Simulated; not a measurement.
# Rb2Fe4S6, r2SCAN: a self-consistent calculation at fixed positions

Program: an electronic-structure code (development build), plane waves with its own PAW datasets. The cell matches entry 9013452 of the Crystallography Open Database, at 1.044 times its volume per atom.

## Input

Lengths are in Å, energies in eV and positions fractional. Keys for the starting density, mixing and convergence are left out.

```yaml
crystal:
  lattice:
    - [4.6767657, 5.70274063, 0.0]
    - [4.6767657, -5.70274063, 0.0]
    - [0.0, 0.0, -5.52373902]
  atoms:
    - { symbol: Rb, position: [0.6687, 0.3313, 0.75] }
    - { symbol: Rb, position: [0.3313, 0.6687, 0.25] }
    - { symbol: Fe, position: [0.8523, 0.8523, 0.0] }
    - { symbol: Fe, position: [0.1477, 0.1477, 0.5] }
    - { symbol: Fe, position: [0.1477, 0.1477, 0.0] }
    - { symbol: Fe, position: [0.8523, 0.8523, 0.5] }
    - { symbol: S, position: [0.1151, 0.8849, 0.75] }
    - { symbol: S, position: [0.8849, 0.1151, 0.25] }
    - { symbol: S, position: [0.6158, 0.8354, 0.75] }
    - { symbol: S, position: [0.3842, 0.1646, 0.25] }
    - { symbol: S, position: [0.8354, 0.6158, 0.25] }
    - { symbol: S, position: [0.1646, 0.3842, 0.75] }
kpoints:
  mp_grid: { grid: [3, 3, 3], shift: [0.5, 0.5, 0.0] }
magnetization:
  spin_polarized: false
scf:
  occupations: { method: fermi_dirac }
  lower_state_search: "off"
hamiltonian:
  pseudopotentials: { kind: paw }
  xc: r2scan
basis:
  ecutwfc: 500
```

## Result

- Free energy: -29940.0562 eV per cell, -2495.0047 eV per atom (its zero depends on the PAW datasets)
- Energy extrapolated to zero smearing: -29939.8927 eV per cell
- Valence electrons: 118
- k-points at the start of the run: 8
- Spin: not polarised

Electrons near each atom are the smooth valence density's integral over a sphere (radii in Å: Rb 1.40, Fe 1.40, S 1.32). The spheres may overlap, only waves up to 11 Å⁻¹ are summed, and the values aren't ionic charges.

| Atom | Electrons |
|---|---|
| Rb 1 | 7.44 |
| Rb 2 | 7.44 |
| Fe 3 | 15.91 |
| Fe 4 | 15.91 |
| Fe 5 | 15.91 |
| Fe 6 | 15.91 |
| S 7 | 5.37 |
| S 8 | 5.37 |
| S 9 | 5.36 |
| S 10 | 5.36 |
| S 11 | 5.36 |
| S 12 | 5.36 |

Long-wave Fourier components of the smooth valence density, as the integral over the cell of the density times exp(-iG·r), in electrons:

| h k l | d, Å | Re | Im |
|---|---|---|---|
| 1 0 0 | 7.232 | 33.7 | 0.00 |
| 0 1 0 | 7.232 | 33.7 | 0.00 |
| 1 -1 0 | 5.703 | 55.1 | 0.00 |
| 1 1 0 | 4.677 | -11.1 | 0.00 |
| 0 1 1 | 4.390 | 3.42 | 0.00 |
| 0 1 -1 | 4.390 | -3.42 | 0.00 |
| 1 0 1 | 4.390 | -3.42 | 0.00 |
| 1 0 -1 | 4.390 | 3.42 | 0.00 |
| 1 -1 1 | 3.968 | 1.98 | 0.00 |
| 1 -1 -1 | 3.968 | -1.98 | 0.00 |
| 2 0 0 | 3.616 | -21.1 | 0.00 |
| 0 2 0 | 3.616 | -21.1 | 0.00 |
| 1 -2 0 | 3.522 | 36.8 | 0.00 |
| 2 -1 0 | 3.522 | 36.8 | 0.00 |

This state isn't known to be the ground state. Spin polarisation was switched off, and a magnetic state may lie much lower.
